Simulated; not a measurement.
# Zr4, r2SCAN +U: a self-consistent calculation at fixed positions

Program: an electronic-structure code (development build), plane waves with its own PAW datasets. The cell is strained, with displaced atoms. It was generated, and needn't be a real material.

## Input

Lengths are in Å, energies in eV and positions fractional. Keys for the starting density, mixing and convergence are left out.

```yaml
crystal:
  lattice:
    - [-2.265496, 4.490278, 2.308707]
    - [2.222336, -2.198893, 4.481761]
    - [2.27806, 2.25206, -0.001278]
  atoms:
    - { symbol: Zr, position: [0.977726, 0.026568, 0.050269] }
    - { symbol: Zr, position: [0.024494, 0.533713, 0.472297] }
    - { symbol: Zr, position: [0.473365, 0.776234, 0.761564] }
    - { symbol: Zr, position: [0.523708, 0.239011, 0.209648] }
kpoints:
  mp_grid: { grid: [4, 4, 6], shift: [0.0, 0.5, 0.0] }
magnetization:
  spin_polarized: false
scf:
  occupations: { method: gaussian, width: 0.0611 }
  lower_state_search: "off"
hamiltonian:
  pseudopotentials: { kind: paw }
  xc: r2scan
  hubbard:
    projectors: all-electron-ortho-atomic
    sites: [{ species: Zr, l: d, u_eff: 1.32 }]
basis:
  ecutwfc: 500
```

## Result

- Free energy: -16773.7808 eV per cell, -4193.4452 eV per atom (its zero depends on the PAW datasets)
- Energy extrapolated to zero smearing: -16773.7755 eV per cell
- Valence electrons: 48
- k-points at the start of the run: 48
- Spin: not polarised

Electrons near each atom are the smooth valence density's integral over a sphere (radii in Å: Zr 1.40). The spheres may overlap, only waves up to 11 Å⁻¹ are summed, and the values aren't ionic charges.

| Atom | Electrons |
|---|---|
| Zr 1 | 10.08 |
| Zr 2 | 10.06 |
| Zr 3 | 10.11 |
| Zr 4 | 10.08 |

Eigenvalues of the Hubbard occupation matrices (for one spin):

- Zr 1 4d: 0.27 0.29 0.33 0.35 0.37
- Zr 2 4d: 0.27 0.29 0.33 0.35 0.35
- Zr 3 4d: 0.26 0.31 0.34 0.34 0.35
- Zr 4 4d: 0.28 0.29 0.31 0.35 0.36

Long-wave Fourier components of the smooth valence density, as its integral over the cell times exp(-iG·r), in electrons:

| h k l | d, Å | Re | Im |
|---|---|---|---|
| 0 1 0 | 5.395 | 2.31 | 0.32 |
| 1 0 0 | 5.247 | 0.03 | -0.31 |
| 1 -1 0 | 4.101 | -4.75 | 1.72 |
| 1 1 0 | 3.494 | 1.02 | 2.30 |
| 0 0 1 | 3.072 | 1.76 | -2.75 |
| 1 0 1 | 3.055 | -0.12 | -1.17 |
| 0 1 1 | 2.730 | -0.19 | -3.01 |
| 1 -1 1 | 2.708 | 0.02 | -0.39 |
| 0 2 0 | 2.697 | -0.42 | -2.81 |
| 2 0 0 | 2.623 | 18.7 | 0.05 |
| 0 1 -1 | 2.613 | 19.1 | -2.48 |
| 1 1 1 | 2.612 | 19.1 | -2.10 |
| 1 -2 0 | 2.571 | 17.6 | 4.38 |
| 2 -1 0 | 2.522 | 3.42 | 2.65 |

This state isn't known to be the ground state.
